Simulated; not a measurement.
# NW, PBE: a self-consistent calculation at fixed positions

Program: an electronic-structure code (development build), plane waves with its own PAW datasets. The cell is a slab in vacuum. It was generated, and needn't be a real material.

## Input

Lengths are in Å, energies in eV and positions fractional. Keys for the starting density, mixing and convergence are left out.

```yaml
crystal:
  lattice:
    - [2.895668, 0.0, 0.0]
    - [1.454372, 2.529402, 0.0]
    - [0.0, 0.0, 10.050873]
  atoms:
    - { symbol: "N", position: [0.547541, 0.608987, 0.060003] }
    - { symbol: W, position: [0.259067, 0.23007, 0.173845] }
kpoints:
  mp_grid: { grid: [7, 7, 1], shift: [0.5, 0.0, 0.0] }
magnetization:
  spin_polarized: false
scf:
  occupations: { method: fermi_dirac }
  lower_state_search: "off"
hamiltonian:
  pseudopotentials: { kind: paw }
  xc: pbe
basis:
  ecutwfc: 420
```

## Result

- Free energy: -10767.0826 eV per cell, -5383.5413 eV per atom (its zero depends on the PAW datasets)
- Energy extrapolated to zero smearing: -10767.0486 eV per cell
- Valence electrons: 19
- k-points at the start of the run: 25
- Spin: not polarised

Electrons near each atom are the smooth valence density's integral over a sphere (radii in Å: N 1.02, W 1.40). The spheres may overlap, only waves up to 11 Å⁻¹ are summed, and the values aren't ionic charges.

| Atom | Electrons |
|---|---|
| N 1 | 4.90 |
| W 2 | 12.72 |

Long-wave Fourier components of the smooth valence density, as the integral over the cell of the density times exp(-iG·r), in electrons:

| h k l | d, Å | Re | Im |
|---|---|---|---|
| 0 0 1 | 10.051 | 10.5 | -13.3 |
| 0 0 2 | 5.025 | -3.04 | -11.8 |
| 0 0 3 | 3.350 | -6.60 | -2.14 |
| 0 1 0 | 2.529 | -1.44 | -3.88 |
| 1 1 0 | 2.516 | -4.08 | -2.73 |
| 0 0 4 | 2.513 | -1.82 | 2.79 |
| 1 0 0 | 2.510 | -3.03 | -4.79 |
| 0 1 1 | 2.453 | -5.79 | -0.81 |
| 0 1 -1 | 2.453 | 2.54 | -1.11 |
| 1 1 1 | 2.441 | -2.33 | 1.95 |
| 1 1 -1 | 2.441 | 0.00 | -6.50 |
| 1 0 1 | 2.436 | -7.02 | -0.58 |
| 1 0 -1 | 2.436 | 1.90 | -3.08 |
| 0 1 2 | 2.259 | -4.66 | 4.64 |

This state isn't known to be the ground state.
